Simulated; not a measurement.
# B3BrBa4N6, PBE: a self-consistent calculation at fixed positions

Program: an electronic-structure code (development build), plane waves with its own PAW datasets. The cell is a known structure type with other elements put in, at an estimated volume. It was generated, and needn't be a real material.

## Input

Lengths are in Å, energies in eV and positions fractional. Keys for the starting density, mixing and convergence are left out.

```yaml
crystal:
  lattice:
    - [-4.005233, 4.005233, 4.005233]
    - [4.005233, -4.005233, 4.005233]
    - [4.005233, 4.005233, -4.005233]
  atoms:
    - { symbol: B, position: [0.0, 0.5, 0.5] }
    - { symbol: B, position: [0.5, 0.0, 0.5] }
    - { symbol: B, position: [0.5, 0.5, 0.0] }
    - { symbol: Br, position: [0.0, 0.0, 0.0] }
    - { symbol: Ba, position: [0.5, 0.5, 0.5] }
    - { symbol: Ba, position: [0.5, 0.0, 0.0] }
    - { symbol: Ba, position: [0.0, 0.0, 0.5] }
    - { symbol: Ba, position: [0.0, 0.5, 0.0] }
    - { symbol: "N", position: [0.0, 0.3311, 0.3311] }
    - { symbol: "N", position: [0.3311, 0.0, 0.3311] }
    - { symbol: "N", position: [0.0, 0.6689, 0.6689] }
    - { symbol: "N", position: [0.6689, 0.0, 0.6689] }
    - { symbol: "N", position: [0.3311, 0.3311, 0.0] }
    - { symbol: "N", position: [0.6689, 0.6689, 0.0] }
kpoints:
  mp_grid: { grid: [3, 3, 3], shift: [0.0, 0.0, 0.0] }
magnetization:
  spin_polarized: false
scf:
  occupations: { method: fermi_dirac }
  lower_state_search: "off"
hamiltonian:
  pseudopotentials: { kind: paw }
  xc: pbe
basis:
  ecutwfc: 420
```

## Result

- Free energy: -29361.2764 eV per cell, -2097.2340 eV per atom (its zero depends on the PAW datasets)
- Energy extrapolated to zero smearing: -29361.1392 eV per cell
- Valence electrons: 86
- k-points at the start of the run: 4
- Spin: not polarised

Electrons near each atom are the smooth valence density's integral over a sphere (radii in Å: B 1.15, Br 1.40, Ba 1.40, N 1.02). The spheres may overlap, only waves up to 11 Å⁻¹ are summed, and the values aren't ionic charges.

| Atom | Electrons |
|---|---|
| B 1 | 4.33 |
| B 2 | 4.33 |
| B 3 | 4.33 |
| Br 4 | 5.97 |
| Ba 5 | 7.38 |
| Ba 6 | 7.38 |
| Ba 7 | 7.38 |
| Ba 8 | 7.38 |
| N 9 | 5.00 |
| N 10 | 5.00 |
| N 11 | 5.00 |
| N 12 | 5.00 |
| N 13 | 5.00 |
| N 14 | 5.00 |

Long-wave Fourier components of the smooth valence density, as its integral over the cell times exp(-iG·r), in electrons:

| h k l | d, Å | Re | Im |
|---|---|---|---|
| 0 0 1 | 5.664 | 3.46 | 0.00 |
| 0 1 0 | 5.664 | 3.46 | 0.00 |
| 0 1 -1 | 5.664 | 3.46 | 0.00 |
| 1 0 0 | 5.664 | 3.46 | 0.00 |
| 1 0 -1 | 5.664 | 3.46 | 0.00 |
| 1 -1 0 | 5.664 | 3.46 | 0.00 |
| 1 1 -1 | 4.005 | 1.25 | 0.00 |
| 1 -1 1 | 4.005 | 1.25 | 0.00 |
| 1 -1 -1 | 4.005 | 1.25 | 0.00 |
| 0 1 1 | 3.270 | -9.56 | 0.00 |
| 0 1 -2 | 3.270 | -9.56 | 0.00 |
| 0 2 -1 | 3.270 | -9.56 | 0.00 |
| 1 0 1 | 3.270 | -9.56 | 0.00 |
| 1 0 -2 | 3.270 | -9.56 | 0.00 |

This state isn't known to be the ground state.
